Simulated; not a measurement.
# Sb8As4S8, PBE: a self-consistent calculation at fixed positions

Program: an electronic-structure code (development build), plane waves with its own PAW datasets. The cell is disordered. It was generated, and needn't be a real material.

## Input

Lengths are in Å, energies in eV and positions fractional. Keys for the starting density, mixing and convergence are left out.

```yaml
crystal:
  lattice:
    - [8.727666, -1.068796, 1.542273]
    - [-0.709711, 8.039571, -0.030642]
    - [0.848851, -0.159761, 7.386652]
  atoms:
    - { symbol: Sb, position: [0.965933, 0.210784, 0.489249] }
    - { symbol: Sb, position: [0.806797, 0.93949, 0.028748] }
    - { symbol: Sb, position: [0.544498, 0.97018, 0.76551] }
    - { symbol: Sb, position: [0.618342, 0.622376, 0.865065] }
    - { symbol: Sb, position: [0.324457, 0.548693, 0.664437] }
    - { symbol: Sb, position: [0.279959, 0.913769, 0.365029] }
    - { symbol: Sb, position: [0.987524, 0.611157, 0.650487] }
    - { symbol: Sb, position: [0.756342, 0.292002, 0.896591] }
    - { symbol: As, position: [0.23644, 0.751802, 0.009945] }
    - { symbol: As, position: [0.400587, 0.279063, 0.977961] }
    - { symbol: As, position: [0.287666, 0.513011, 0.268358] }
    - { symbol: As, position: [0.387485, 0.199006, 0.5979] }
    - { symbol: S, position: [0.712718, 0.410127, 0.540079] }
    - { symbol: S, position: [0.668521, 0.109166, 0.374437] }
    - { symbol: S, position: [0.106749, 0.06538, 0.125392] }
    - { symbol: S, position: [0.948019, 0.779523, 0.326859] }
    - { symbol: S, position: [0.953347, 0.505522, 0.105423] }
    - { symbol: S, position: [0.083361, 0.230998, 0.825673] }
    - { symbol: S, position: [0.563908, 0.389507, 0.265353] }
    - { symbol: S, position: [0.60193, 0.767519, 0.408256] }
kpoints:
  mp_grid: { grid: [2, 3, 3], shift: [0.0, 0.5, 0.0] }
magnetization:
  spin_polarized: false
scf:
  occupations: { method: fermi_dirac }
  lower_state_search: "off"
hamiltonian:
  pseudopotentials: { kind: paw }
  xc: pbe
basis:
  ecutwfc: 420
```

## Result

- Free energy: -78507.1669 eV per cell, -3925.3583 eV per atom (its zero depends on the PAW datasets)
- Energy extrapolated to zero smearing: -78506.9253 eV per cell
- Valence electrons: 228
- k-points at the start of the run: 10
- Spin: not polarised

Electrons near each atom are the smooth valence density's integral over a sphere (radii in Å: Sb 1.40, As 1.40, S 1.32). The spheres may overlap, only waves up to 11 Å⁻¹ are summed, and the values aren't ionic charges.

| Atom | Electrons |
|---|---|
| Sb 1 | 12.77 |
| Sb 2 | 12.81 |
| Sb 3 | 12.89 |
| Sb 4 | 12.91 |
| Sb 5 | 12.87 |
| Sb 6 | 12.81 |
| Sb 7 | 12.85 |
| Sb 8 | 12.92 |
| As 9 | 13.64 |
| As 10 | 13.69 |
| As 11 | 13.61 |
| As 12 | 13.70 |
| S 13 | 5.09 |
| S 14 | 5.07 |
| S 15 | 5.05 |
| S 16 | 5.00 |
| S 17 | 4.97 |
| S 18 | 5.07 |
| S 19 | 5.01 |
| S 20 | 5.00 |

Long-wave Fourier components of the smooth valence density, as its integral over the cell times exp(-iG·r), in electrons:

| h k l | d, Å | Re | Im |
|---|---|---|---|
| 1 0 0 | 8.374 | -17.8 | -14.6 |
| 0 1 0 | 7.896 | -10.4 | -7.57 |
| 0 0 1 | 7.125 | 5.88 | 18.4 |
| 1 -1 0 | 6.439 | -10.4 | 3.84 |
| 1 0 1 | 6.400 | -22.3 | -2.37 |
| 0 1 1 | 5.357 | 11.2 | -2.42 |
| 1 -1 1 | 5.333 | 9.74 | -7.47 |
| 1 1 0 | 5.235 | 8.95 | 16.7 |
| 0 1 -1 | 5.224 | -7.41 | 17.7 |
| 1 0 -1 | 4.794 | 8.78 | 27.0 |
| 1 1 1 | 4.676 | 16.8 | -10.8 |
| 1 -1 -1 | 4.366 | 6.81 | 6.62 |
| 2 0 0 | 4.187 | -14.1 | 22.5 |
| 2 0 1 | 4.165 | -20.4 | 11.4 |

This state isn't known to be the ground state.
